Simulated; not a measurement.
# Cu3Ce3As3, PBE: a self-consistent calculation at fixed positions

Program: an electronic-structure code (development build), plane waves with its own PAW datasets. The cell is a known structure type with other elements put in, at an estimated volume. It was generated, and needn't be a real material.

## Input

Lengths are in Å, energies in eV and positions fractional. Keys for the starting density, mixing and convergence are left out.

```yaml
crystal:
  lattice:
    - [7.09496419, 0.0, 0.0]
    - [-3.54748209, 6.14442241, 0.0]
    - [0.0, 0.0, 4.20537119]
  atoms:
    - { symbol: Cu, position: [0.2492, 0.0, 0.0] }
    - { symbol: Cu, position: [0.7508, 0.7508, 0.0] }
    - { symbol: Cu, position: [0.0, 0.2492, 0.0] }
    - { symbol: Ce, position: [0.5854, 0.0, 0.5] }
    - { symbol: Ce, position: [0.4146, 0.4146, 0.5] }
    - { symbol: Ce, position: [0.0, 0.5854, 0.5] }
    - { symbol: As, position: [0.3333, 0.6667, 0.0] }
    - { symbol: As, position: [0.6667, 0.3333, 0.0] }
    - { symbol: As, position: [0.0, 0.0, 0.5] }
kpoints:
  mp_grid: { grid: [3, 3, 4], shift: [0.0, 0.0, 0.0] }
magnetization:
  spin_polarized: true
scf:
  occupations: { method: fermi_dirac, width: 0.0745 }
hamiltonian:
  pseudopotentials: { kind: paw }
  xc: pbe
basis:
  ecutwfc: 420
```

## Result

- Free energy: -54176.6192 eV per cell, -6019.6244 eV per atom (its zero depends on the PAW datasets)
- Energy extrapolated to zero smearing: -54176.4379 eV per cell
- Valence electrons: 138
- k-points at the start of the run: 12
- Spin: collinear
- Total spin moment of the cell: about 3.5 μB

Electrons near each atom are the smooth valence density's integral over a sphere (radii in Å: Cu 1.40, Ce 1.40, As 1.40). The spheres may overlap, only waves up to 11 Å⁻¹ are summed, and the values aren't ionic charges. The spin moments are the program's own, from other spheres that don't overlap.

| Atom | Electrons | Spin moment, μB |
|---|---|---|
| Cu 1 | 18.39 | 0.03 |
| Cu 2 | 18.39 | 0.03 |
| Cu 3 | 18.39 | 0.03 |
| Ce 4 | 9.42 | 0.86 |
| Ce 5 | 9.42 | 0.86 |
| Ce 6 | 9.42 | 0.86 |
| As 7 | 14.25 | 0.00 |
| As 8 | 14.25 | 0.00 |
| As 9 | 14.09 | 0.00 |

Long-wave Fourier components of the smooth valence density, as the integral over the cell of the density times exp(-iG·r), in electrons:

| h k l | d, Å | Re | Im |
|---|---|---|---|
| 1 0 0 | 6.144 | 11.2 | 0.00 |
| 0 1 0 | 6.144 | 11.2 | 0.00 |
| 1 -1 0 | 6.144 | 11.2 | 0.00 |
| 0 0 1 | 4.205 | 40.0 | 0.00 |
| 1 1 0 | 3.547 | 10.7 | -19.8 |
| 2 -1 0 | 3.547 | 10.7 | 19.8 |
| 1 -2 0 | 3.547 | 10.7 | -19.8 |
| 0 1 1 | 3.470 | -2.29 | 0.00 |
| 0 1 -1 | 3.470 | -2.29 | 0.00 |
| 1 0 1 | 3.470 | -2.29 | 0.00 |
| 1 0 -1 | 3.470 | -2.29 | 0.00 |
| 1 -1 1 | 3.470 | -2.30 | 0.00 |
| 1 -1 -1 | 3.470 | -2.30 | 0.00 |
| 2 0 0 | 3.072 | -5.50 | 0.00 |

This state isn't known to be the ground state. An open f shell has many self-consistent states, and a run often ends in a higher one.
